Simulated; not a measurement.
# Fe2, PBEsol: a self-consistent calculation at fixed positions

Program: an electronic-structure code (development build), plane waves with its own PAW datasets. The cell is a known structure type with other elements put in, at an estimated volume. It was generated, and needn't be a real material.

## Input

Lengths are in Å, energies in eV and positions fractional. Keys for the starting density, mixing and convergence are left out.

```yaml
crystal:
  lattice:
    - [2.44316627, 0.12811273, -0.03572188]
    - [-1.24302236, 2.17548747, 0.115081]
    - [0.02963014, 0.03272852, 4.05169157]
  atoms:
    - { symbol: Fe, position: [0.317784668, 0.643033516, 0.253434215], spin: 3.18, spin_axis: [0.0, 0.0, 1.0] }
    - { symbol: Fe, position: [0.649504503, 0.327937443, 0.748971328], spin: 3.18, spin_axis: [0.81943, 0.0, -0.57318] }
kpoints:
  mp_grid: { grid: [8, 8, 5], shift: [0.5, 0.0, 0.0] }
magnetization:
  noncollinear: true
  spin_orbit: false
scf:
  occupations: { method: fermi_dirac }
hamiltonian:
  pseudopotentials: { kind: paw }
  xc: pbesol
basis:
  ecutwfc: 420
```

## Result

The moments were held by a constraint that the input above leaves out: spin_locking {"lock_directions": true}.

- Free energy: -8897.4471 eV per cell, -4448.7236 eV per atom (its zero depends on the PAW datasets)
- Energy extrapolated to zero smearing: -8897.3980 eV per cell
- Valence electrons: 32
- k-points at the start of the run: 160
- Spin: spinor wavefunctions
- Total spin moment of the cell: about (0.0, 0.0, 0.0) μB

Electrons near each atom are the smooth valence density's integral over a sphere (radii in Å: Fe 1.40). The spheres may overlap, only waves up to 11 Å⁻¹ are summed, and the values aren't ionic charges. The spin moments are the program's own, under a smooth weight round each atom that overlaps its neighbours', so an atom can show some of a neighbour's spin and they needn't add up to the total.

| Atom | Electrons | Spin moment (x, y, z), μB |
|---|---|---|
| Fe 1 | 16.14 | 0.00, 0.00, 0.01 |
| Fe 2 | 16.14 | 0.01, 0.00, -0.01 |

Long-wave Fourier components of the smooth valence density, as its integral over the cell times exp(-iG·r), in electrons:

| h k l | d, Å | Re | Im |
|---|---|---|---|
| 0 0 1 | 4.046 | -0.37 | 0.00 |
| 0 1 0 | 2.237 | -10.1 | -0.92 |
| 1 0 0 | 2.185 | -9.08 | -0.94 |
| 1 -1 0 | 2.108 | -7.78 | -0.09 |
| 0 0 2 | 2.023 | -16.8 | 0.25 |
| 0 1 1 | 2.002 | 14.0 | 1.18 |
| 1 0 1 | 1.936 | -13.7 | -1.31 |
| 0 1 -1 | 1.916 | -13.1 | -1.30 |
| 1 0 -1 | 1.909 | 13.7 | 1.52 |
| 1 -1 -1 | 1.895 | -14.0 | -0.27 |
| 1 -1 1 | 1.845 | 13.8 | 0.06 |
| 0 1 2 | 1.541 | 6.41 | 0.49 |
| 1 0 2 | 1.497 | 6.19 | 0.54 |
| 1 -1 -2 | 1.484 | 5.46 | 0.15 |
